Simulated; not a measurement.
# H4Al4Sr2, a composed functional: a self-consistent calculation at fixed positions

Program: an electronic-structure code (development build), plane waves with its own PAW datasets. The cell is strained, with displaced atoms. It was generated, and needn't be a real material.

## Input

Lengths are in Å, energies in eV and positions fractional. Keys for the starting density, mixing and convergence are left out.

```yaml
crystal:
  lattice:
    - [6.553561, 4.218556, 0.00184]
    - [-2.218231, 4.276946, -0.010104]
    - [0.006231, -0.008575, 4.352297]
  atoms:
    - { symbol: H, position: [0.179988, 0.531876, 0.112608] }
    - { symbol: H, position: [0.681325, 0.038393, 0.089849] }
    - { symbol: H, position: [0.331868, 0.002426, 0.918577] }
    - { symbol: H, position: [0.829737, 0.493941, 0.879521] }
    - { symbol: Al, position: [0.159223, 0.503262, 0.463686] }
    - { symbol: Al, position: [0.67446, 0.986151, 0.4282] }
    - { symbol: Al, position: [0.323754, 0.017473, 0.491353] }
    - { symbol: Al, position: [0.830051, 0.508055, 0.548239] }
    - { symbol: Sr, position: [0.992319, 0.024879, 0.026101] }
    - { symbol: Sr, position: [0.491544, 0.476759, 0.99929] }
kpoints:
  mp_grid: { grid: [3, 4, 4], shift: [0.0, 0.5, 0.0] }
magnetization:
  spin_polarized: false
scf:
  occupations: { method: fermi_dirac }
  lower_state_search: "off"
hamiltonian:
  pseudopotentials: { kind: paw }
  xc: { exchange: { b88: 0.85, rpbe: 0.15 }, correlation: vwn5 }
basis:
  ecutwfc: 420
```

## Result

- Free energy: -9481.3418 eV per cell, -948.1342 eV per atom (its zero depends on the PAW datasets)
- Energy extrapolated to zero smearing: -9481.3370 eV per cell
- Valence electrons: 36
- k-points at the start of the run: 24
- Spin: not polarised

Electrons near each atom are the smooth valence density's integral over a sphere (radii in Å: H 0.66, Al 1.40, Sr 1.40). The spheres may overlap, only waves up to 11 Å⁻¹ are summed, and the values aren't ionic charges.

| Atom | Electrons |
|---|---|
| H 1 | 0.76 |
| H 2 | 0.79 |
| H 3 | 0.68 |
| H 4 | 0.80 |
| Al 5 | 2.38 |
| Al 6 | 2.39 |
| Al 7 | 2.12 |
| Al 8 | 2.48 |
| Sr 9 | 8.06 |
| Sr 10 | 8.04 |

Long-wave Fourier components of the smooth valence density, as its integral over the cell times exp(-iG·r), in electrons:

| h k l | d, Å | Re | Im |
|---|---|---|---|
| 1 0 0 | 7.760 | 0.29 | 0.03 |
| 0 1 0 | 4.797 | -0.04 | -2.15 |
| 0 0 1 | 4.352 | 10.1 | -1.70 |
| 1 1 0 | 4.262 | 8.50 | 0.80 |
| 1 -1 0 | 3.920 | 7.89 | 0.44 |
| 2 0 0 | 3.880 | 7.35 | 1.29 |
| 1 0 1 | 3.797 | -0.64 | -0.68 |
| 1 0 -1 | 3.795 | -0.02 | 0.68 |
| 0 1 -1 | 3.231 | 0.24 | -0.30 |
| 0 1 1 | 3.216 | 0.06 | -2.90 |
| 2 1 0 | 3.165 | 0.14 | -1.49 |
| 1 1 -1 | 3.051 | 7.51 | 1.44 |
| 1 1 1 | 3.040 | 11.8 | -0.22 |
| 1 -1 1 | 2.919 | 10.3 | -0.04 |

This state isn't known to be the ground state.
